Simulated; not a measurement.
# Ho2Fe6, r2SCAN: a self-consistent calculation at fixed positions

Program: an electronic-structure code (development build), plane waves with its own PAW datasets. The cell is a known structure type with other elements put in, at an estimated volume. It was generated, and needn't be a real material.

## Input

Lengths are in Å, energies in eV and positions fractional. Keys for the starting density, mixing and convergence are left out.

```yaml
crystal:
  lattice:
    - [3.883185, 0.0, 0.0]
    - [0.0, 3.883185, 0.0]
    - [0.0, 0.0, 7.76637]
  atoms:
    - { symbol: Ho, position: [0.0, 0.0, 0.0], spin: 4.0 }
    - { symbol: Ho, position: [0.0, 0.0, 0.5], spin: 4.0 }
    - { symbol: Fe, position: [0.0, 0.5, 0.25], spin: 4.0 }
    - { symbol: Fe, position: [0.0, 0.5, 0.75], spin: 4.0 }
    - { symbol: Fe, position: [0.5, 0.0, 0.25], spin: 4.0 }
    - { symbol: Fe, position: [0.5, 0.0, 0.75], spin: 4.0 }
    - { symbol: Fe, position: [0.5, 0.5, 0.0], spin: 4.0 }
    - { symbol: Fe, position: [0.5, 0.5, 0.5], spin: 4.0 }
kpoints:
  mp_grid: { grid: [5, 5, 3], shift: [0.5, 0.5, 0.5] }
magnetization:
  spin_polarized: true
scf:
  occupations: { method: fermi_dirac }
hamiltonian:
  pseudopotentials: { kind: paw }
  xc: r2scan
basis:
  ecutwfc: 500
```

## Result

- Free energy: -49576.7477 eV per cell, -6197.0935 eV per atom (its zero depends on the PAW datasets)
- Energy extrapolated to zero smearing: -49576.6596 eV per cell
- Valence electrons: 138
- k-points at the start of the run: 12
- Spin: collinear
- Total spin moment of the cell: about 21.7 μB

Electrons near each atom are the smooth valence density's integral over a sphere (radii in Å: Ho 1.40, Fe 1.40). The spheres may overlap, only waves up to 11 Å⁻¹ are summed, and the values aren't ionic charges. The spin moments are the program's own, from other spheres that don't overlap.

| Atom | Electrons | Spin moment, μB |
|---|---|---|
| Ho 1 | 19.27 | 3.67 |
| Ho 2 | 19.27 | 3.67 |
| Fe 3 | 15.65 | 2.60 |
| Fe 4 | 15.65 | 2.60 |
| Fe 5 | 15.65 | 2.60 |
| Fe 6 | 15.65 | 2.60 |
| Fe 7 | 15.65 | 2.60 |
| Fe 8 | 15.65 | 2.60 |

Long-wave Fourier components of the smooth valence density, as the integral over the cell of the density times exp(-iG·r), in electrons:

| h k l | d, Å | Re | Im |
|---|---|---|---|
| 0 0 2 | 3.883 | 5.56 | 0.00 |
| 0 1 0 | 3.883 | 5.56 | 0.00 |
| 1 0 0 | 3.883 | 5.56 | 0.00 |
| 0 1 2 | 2.746 | 3.56 | 0.00 |
| 0 1 -2 | 2.746 | 3.56 | 0.00 |
| 1 0 2 | 2.746 | 3.56 | 0.00 |
| 1 0 -2 | 2.746 | 3.56 | 0.00 |
| 1 1 0 | 2.746 | 3.56 | 0.00 |
| 1 -1 0 | 2.746 | 3.56 | 0.00 |
| 1 1 2 | 2.242 | 76.6 | 0.00 |
| 1 1 -2 | 2.242 | 76.6 | 0.00 |
| 1 -1 2 | 2.242 | 76.6 | 0.00 |
| 1 -1 -2 | 2.242 | 76.6 | 0.00 |
| 0 0 4 | 1.942 | 66.5 | 0.00 |

This state isn't known to be the ground state. An open f shell has many self-consistent states, and a run often ends in a higher one.
